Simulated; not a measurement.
# Si2S2Hf2, PBE: a self-consistent calculation at fixed positions

Program: an electronic-structure code (development build), plane waves with its own PAW datasets. The cell is strained, with displaced atoms. It was generated, and needn't be a real material.

## Input

Lengths are in Å, energies in eV and positions fractional. Keys for the starting density, mixing and convergence are left out.

```yaml
crystal:
  lattice:
    - [3.486351, -0.046092, -0.051174]
    - [-0.046092, 3.339179, 0.014359]
    - [-0.116305, 0.032634, 7.994449]
  atoms:
    - { symbol: Si, position: [0.999693, 0.975931, 0.987638] }
    - { symbol: Si, position: [0.505094, 0.506155, 0.000995] }
    - { symbol: S, position: [0.001762, 0.493656, 0.627475] }
    - { symbol: S, position: [0.499982, 0.998653, 0.380481] }
    - { symbol: Hf, position: [0.997946, 0.540646, 0.273041] }
    - { symbol: Hf, position: [0.504065, 0.018903, 0.727322] }
kpoints:
  mp_grid: { grid: [5, 5, 3], shift: [0.0, 0.0, 0.0] }
magnetization:
  spin_polarized: false
scf:
  occupations: { method: fermi_dirac }
  lower_state_search: "off"
hamiltonian:
  pseudopotentials: { kind: paw }
  xc: pbe
basis:
  ecutwfc: 420
```

## Result

- Free energy: -34524.4528 eV per cell, -5754.0755 eV per atom (its zero depends on the PAW datasets)
- Energy extrapolated to zero smearing: -34524.4207 eV per cell
- Valence electrons: 72
- k-points at the start of the run: 38
- Spin: not polarised

Electrons near each atom are the smooth valence density's integral over a sphere (radii in Å: Si 1.40, S 1.32, Hf 1.40). The spheres may overlap, only waves up to 11 Å⁻¹ are summed, and the values aren't ionic charges.

| Atom | Electrons |
|---|---|
| Si 1 | 3.87 |
| Si 2 | 3.86 |
| S 3 | 5.65 |
| S 4 | 5.64 |
| Hf 5 | 24.20 |
| Hf 6 | 24.29 |

Long-wave Fourier components of the smooth valence density, as the integral over the cell of the density times exp(-iG·r), in electrons:

| h k l | d, Å | Re | Im |
|---|---|---|---|
| 0 0 1 | 7.992 | -7.80 | 0.45 |
| 0 0 2 | 3.996 | -34.9 | 0.37 |
| 1 0 0 | 3.484 | -0.02 | 0.76 |
| 0 1 0 | 3.338 | 0.49 | 2.70 |
| 1 0 -1 | 3.228 | 0.26 | 31.8 |
| 1 0 1 | 3.160 | -0.15 | -31.5 |
| 0 1 1 | 3.089 | 6.50 | 30.6 |
| 0 1 -1 | 3.072 | -6.75 | -30.6 |
| 1 0 -2 | 2.665 | -0.22 | -5.40 |
| 0 0 3 | 2.664 | 17.5 | -0.11 |
| 1 0 2 | 2.589 | -0.14 | 4.37 |
| 0 1 2 | 2.572 | -2.00 | -6.41 |
| 0 1 -2 | 2.552 | 1.51 | 2.75 |
| 1 -1 0 | 2.443 | -31.6 | -5.31 |

This state isn't known to be the ground state.
